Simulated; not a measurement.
# N6Nd3Bi2, a composed functional +U: a self-consistent calculation at fixed positions

Program: an electronic-structure code (development build), plane waves with its own PAW datasets. The cell is a known structure type with other elements put in, at an estimated volume. It was generated, and needn't be a real material.

## Input

Lengths are in Å, energies in eV and positions fractional. Keys for the starting density, mixing and convergence are left out.

```yaml
crystal:
  lattice:
    - [0.0, 4.113953, 0.0]
    - [4.113953, 0.0, 0.0]
    - [2.056977, 2.056977, -10.648344]
  atoms:
    - { symbol: "N", position: [0.9129, 0.4129, 0.1742] }
    - { symbol: "N", position: [0.4129, 0.9129, 0.1742] }
    - { symbol: "N", position: [0.0871, 0.5871, 0.8258] }
    - { symbol: "N", position: [0.5871, 0.0871, 0.8258] }
    - { symbol: Nd, position: [0.0, 0.0, 0.0] }
    - { symbol: Bi, position: [0.3977, 0.3977, 0.2046] }
    - { symbol: Bi, position: [0.6023, 0.6023, 0.7954] }
    - { symbol: "N", position: [0.3051, 0.3051, 0.3898] }
    - { symbol: "N", position: [0.6949, 0.6949, 0.6102] }
    - { symbol: Nd, position: [0.8195, 0.8195, 0.361] }
    - { symbol: Nd, position: [0.1805, 0.1805, 0.639] }
kpoints:
  mp_grid: { grid: [5, 5, 2], shift: [0.0, 0.0, 0.5] }
magnetization:
  spin_polarized: false
scf:
  occupations: { method: fermi_dirac, width: 0.0652 }
hamiltonian:
  pseudopotentials: { kind: paw }
  xc: { exchange: r2scan, correlation: pbesol }
  hubbard:
    projectors: all-electron-ortho-atomic
    sites: [{ species: Nd, l: f, u_eff: 4.1 }]
basis:
  ecutwfc: 500
```

## Result

- Free energy: -49223.2268 eV per cell, -4474.8388 eV per atom (its zero depends on the PAW datasets)
- Energy extrapolated to zero smearing: -49223.1091 eV per cell
- Valence electrons: 102
- k-points at the start of the run: 25 (the crystal's symmetry wasn't imposed)
- Spin: not polarised

Electrons near each atom are the smooth valence density's integral over a sphere (radii in Å: N 1.02, Nd 1.40, Bi 1.40). The spheres may overlap, only waves up to 11 Å⁻¹ are summed, and the values aren't ionic charges.

| Atom | Electrons |
|---|---|
| N 1 | 4.99 |
| N 2 | 4.98 |
| N 3 | 4.99 |
| N 4 | 4.98 |
| Nd 5 | 11.37 |
| Bi 6 | 13.51 |
| Bi 7 | 13.51 |
| N 8 | 4.87 |
| N 9 | 4.87 |
| Nd 10 | 11.36 |
| Nd 11 | 11.36 |

Eigenvalues of the Hubbard occupation matrices (for one spin):

- Nd 5 4f: 0.00 0.00 0.01 0.01 0.03 0.61 0.99
- Nd 10 4f: 0.00 0.01 0.01 0.01 0.01 0.62 1.00
- Nd 11 4f: 0.00 0.01 0.01 0.01 0.01 0.62 1.00

Long-wave Fourier components of the smooth valence density, as its integral over the cell times exp(-iG·r), in electrons:

| h k l | d, Å | Re | Im |
|---|---|---|---|
| 0 0 1 | 10.648 | 5.63 | 0.00 |
| 0 0 2 | 5.324 | -21.9 | 0.00 |
| 0 1 1 | 4.039 | -2.65 | 0.00 |
| 1 0 1 | 4.039 | -2.63 | 0.00 |
| 0 1 0 | 4.039 | -2.65 | 0.00 |
| 1 0 0 | 4.039 | -2.63 | 0.00 |
| 0 1 2 | 3.559 | 6.00 | 0.00 |
| 1 0 2 | 3.559 | 5.99 | 0.00 |
| 0 1 -1 | 3.559 | 6.00 | 0.00 |
| 1 0 -1 | 3.559 | 5.99 | 0.00 |
| 0 0 3 | 3.549 | -4.34 | 0.00 |
| 0 1 3 | 2.959 | 25.3 | 0.00 |
| 1 0 3 | 2.959 | 25.3 | 0.00 |
| 0 1 -2 | 2.959 | 25.3 | 0.00 |

This state isn't known to be the ground state.
